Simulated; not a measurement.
# Se4SnCdRe2, PBE: a self-consistent calculation at fixed positions

Program: an electronic-structure code (development build), plane waves with its own PAW datasets. The cell is a known structure type with other elements put in, then strained and with its atoms displaced. It was generated, and needn't be a real material.

## Input

Lengths are in Å, energies in eV and positions fractional. Keys for the starting density, mixing and convergence are left out.

```yaml
crystal:
  lattice:
    - [-0.016972, 5.763268, 0.025225]
    - [5.917151, -0.016972, 0.067196]
    - [2.884411, 2.848493, -5.707223]
  atoms:
    - { symbol: Se, position: [0.420845, 0.444509, 0.684582] }
    - { symbol: Se, position: [0.547944, 0.10512, 0.289338] }
    - { symbol: Se, position: [0.855489, 0.874419, 0.742224] }
    - { symbol: Se, position: [0.066649, 0.571754, 0.326103] }
    - { symbol: Sn, position: [0.546885, 0.510292, 0.933817] }
    - { symbol: Cd, position: [0.953728, 0.976153, 0.029802] }
    - { symbol: Re, position: [0.766138, 0.27317, 0.461897] }
    - { symbol: Re, position: [0.241722, 0.775946, 0.481982] }
kpoints:
  mp_grid: { grid: [4, 4, 3], shift: [0.0, 0.5, 0.0] }
magnetization:
  spin_polarized: false
scf:
  occupations: { method: fermi_dirac }
  lower_state_search: "off"
hamiltonian:
  pseudopotentials: { kind: paw }
  xc: pbe
basis:
  ecutwfc: 420
```

## Result

- Free energy: -57884.3449 eV per cell, -7235.5431 eV per atom (its zero depends on the PAW datasets)
- Energy extrapolated to zero smearing: -57884.2440 eV per cell
- Valence electrons: 128
- k-points at the start of the run: 24
- Spin: not polarised

Electrons near each atom are the smooth valence density's integral over a sphere (radii in Å: Se 1.40, Sn 1.40, Cd 1.40, Re 1.40). The spheres may overlap, only waves up to 11 Å⁻¹ are summed, and the values aren't ionic charges.

| Atom | Electrons |
|---|---|
| Se 1 | 15.40 |
| Se 2 | 15.57 |
| Se 3 | 15.37 |
| Se 4 | 15.72 |
| Sn 5 | 12.56 |
| Cd 6 | 18.71 |
| Re 7 | 13.99 |
| Re 8 | 13.99 |

Long-wave Fourier components of the smooth valence density, as its integral over the cell times exp(-iG·r), in electrons:

| h k l | d, Å | Re | Im |
|---|---|---|---|
| 0 0 1 | 5.752 | -13.0 | -2.16 |
| 0 1 0 | 5.311 | 1.11 | 5.90 |
| 0 1 1 | 5.213 | 4.29 | -5.56 |
| 1 0 0 | 5.171 | 3.30 | 10.9 |
| 1 0 1 | 5.135 | 1.60 | 2.97 |
| 1 -1 0 | 4.140 | 4.92 | -4.34 |
| 1 1 1 | 4.116 | 3.64 | 13.7 |
| 1 1 0 | 3.383 | 31.7 | 38.4 |
| 1 -1 1 | 3.376 | 36.4 | 50.0 |
| 1 -1 -1 | 3.345 | 48.9 | -43.8 |
| 1 1 2 | 3.313 | 42.0 | -37.4 |
| 0 1 -1 | 3.252 | 19.9 | 10.3 |
| 1 0 -1 | 3.206 | 9.83 | 16.4 |
| 0 1 2 | 3.185 | 4.26 | -7.69 |

This state isn't known to be the ground state.
